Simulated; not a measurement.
# Ni2Cl4, PBE +U: a self-consistent calculation at fixed positions

Program: an electronic-structure code (development build), plane waves with its own PAW datasets. The cell is a known structure type with other elements put in, at an estimated volume. It was generated, and needn't be a real material.

## Input

Lengths are in Å, energies in eV and positions fractional. Keys for the starting density, mixing and convergence are left out.

```yaml
crystal:
  lattice:
    - [1.11969856, -1.53944261, -3.07969353]
    - [1.11969856, -5.34659139, 3.07969353]
    - [5.85339376, 0.0, 0.0]
  atoms:
    - { symbol: Ni, position: [0.0, 0.0, 0.0] }
    - { symbol: Ni, position: [0.5, 0.5, 0.0] }
    - { symbol: Cl, position: [0.125, 0.375, 0.75] }
    - { symbol: Cl, position: [0.625, 0.875, 0.75] }
    - { symbol: Cl, position: [0.375, 0.125, 0.25] }
    - { symbol: Cl, position: [0.875, 0.625, 0.25] }
kpoints:
  mp_grid: { grid: [5, 3, 4], shift: [0.0, 0.5, 0.0] }
magnetization:
  spin_polarized: false
scf:
  occupations: { method: fermi_dirac }
hamiltonian:
  pseudopotentials: { kind: paw }
  xc: pbe
  hubbard:
    projectors: all-electron-ortho-atomic
    sites: [{ species: Ni, l: d, u_eff: 6.56 }]
basis:
  ecutwfc: 420
```

## Result

- Free energy: -15994.3559 eV per cell, -2665.7260 eV per atom (its zero depends on the PAW datasets)
- Energy extrapolated to zero smearing: -15994.3462 eV per cell
- Valence electrons: 64
- k-points at the start of the run: 31 (the crystal's symmetry wasn't imposed)
- Spin: not polarised

Electrons near each atom are the smooth valence density's integral over a sphere (radii in Å: Ni 1.38, Cl 1.28). The spheres may overlap, only waves up to 11 Å⁻¹ are summed, and the values aren't ionic charges.

| Atom | Electrons |
|---|---|
| Ni 1 | 17.15 |
| Ni 2 | 17.15 |
| Cl 3 | 6.17 |
| Cl 4 | 6.17 |
| Cl 5 | 6.17 |
| Cl 6 | 6.17 |

Eigenvalues of the Hubbard occupation matrices (for one spin):

- Ni 1 3d: 0.30 0.99 0.99 1.00 1.00
- Ni 2 3d: 0.30 0.99 0.99 1.00 1.00

Long-wave Fourier components of the smooth valence density, as its integral over the cell times exp(-iG·r), in electrons:

| h k l | d, Å | Re | Im |
|---|---|---|---|
| 0 0 1 | 5.467 | 32.4 | 0.00 |
| 1 -1 0 | 3.080 | 27.3 | 0.00 |
| 1 1 1 | 3.080 | 27.3 | 0.00 |
| 0 2 0 | 3.080 | 27.2 | 0.00 |
| 1 1 0 | 2.929 | 13.2 | 0.00 |
| 1 -1 1 | 2.929 | 13.2 | 0.00 |
| 0 2 1 | 2.929 | 13.2 | 0.00 |
| 0 0 2 | 2.734 | 13.8 | 0.00 |
| 1 0 -1 | 2.569 | 0.22 | 0.00 |
| 1 0 2 | 2.569 | -0.22 | 0.00 |
| 1 -1 -1 | 2.491 | 34.6 | 0.00 |
| 0 2 -1 | 2.491 | 34.3 | 0.00 |
| 1 1 2 | 2.491 | 34.6 | 0.00 |
| 1 -2 0 | 2.364 | 0.20 | 0.00 |

This state isn't known to be the ground state.
